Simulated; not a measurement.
# Cu2Si2Ce2, PBE: a self-consistent calculation at fixed positions

Program: an electronic-structure code (development build), plane waves with its own PAW datasets. The cell is strained, with displaced atoms. It was generated, and needn't be a real material.

## Input

Lengths are in Å, energies in eV and positions fractional. Keys for the starting density, mixing and convergence are left out.

```yaml
crystal:
  lattice:
    - [4.138976, 0.029211, -0.043023]
    - [-2.04419, 3.655781, 0.055667]
    - [-0.08111, 0.074356, 7.931975]
  atoms:
    - { symbol: Cu, position: [0.367573, 0.692627, 0.749337] }
    - { symbol: Cu, position: [0.717015, 0.369371, 0.239259] }
    - { symbol: Si, position: [0.335034, 0.695715, 0.251635] }
    - { symbol: Si, position: [0.686939, 0.367303, 0.723103] }
    - { symbol: Ce, position: [0.037003, 0.080135, 0.997757] }
    - { symbol: Ce, position: [0.004345, 0.992668, 0.522557] }
kpoints:
  mp_grid: { grid: [5, 5, 3], shift: [0.0, 0.5, 0.0] }
magnetization:
  spin_polarized: false
scf:
  occupations: { method: fermi_dirac }
  lower_state_search: "off"
hamiltonian:
  pseudopotentials: { kind: paw }
  xc: pbe
basis:
  ecutwfc: 420
```

## Result

- Free energy: -27676.1370 eV per cell, -4612.6895 eV per atom (its zero depends on the PAW datasets)
- Energy extrapolated to zero smearing: -27675.9152 eV per cell
- Valence electrons: 70
- k-points at the start of the run: 38
- Spin: not polarised

Electrons near each atom are the smooth valence density's integral over a sphere (radii in Å: Cu 1.40, Si 1.40, Ce 1.40). The spheres may overlap, only waves up to 11 Å⁻¹ are summed, and the values aren't ionic charges.

| Atom | Electrons |
|---|---|
| Cu 1 | 18.79 |
| Cu 2 | 18.73 |
| Si 3 | 3.42 |
| Si 4 | 3.56 |
| Ce 5 | 9.31 |
| Ce 6 | 9.36 |

Long-wave Fourier components of the smooth valence density, as its integral over the cell times exp(-iG·r), in electrons:

| h k l | d, Å | Re | Im |
|---|---|---|---|
| 0 0 1 | 7.930 | 0.63 | 1.58 |
| 0 0 2 | 3.965 | -22.9 | -4.71 |
| 0 1 0 | 3.670 | -6.69 | 0.91 |
| 1 0 0 | 3.627 | -3.49 | 2.33 |
| 1 -1 0 | 3.583 | -6.32 | 2.05 |
| 0 1 1 | 3.355 | -24.1 | 1.85 |
| 1 0 -1 | 3.309 | -23.7 | 5.85 |
| 0 1 -1 | 3.307 | 21.8 | -8.75 |
| 1 -1 -1 | 3.299 | 22.9 | -1.85 |
| 1 0 1 | 3.287 | 23.3 | -6.35 |
| 1 -1 1 | 3.232 | -23.9 | 4.01 |
| 0 1 2 | 2.719 | 20.5 | -4.17 |
| 1 -1 -2 | 2.695 | 23.8 | -0.61 |
| 1 0 -2 | 2.688 | 17.8 | -3.75 |

This state isn't known to be the ground state.
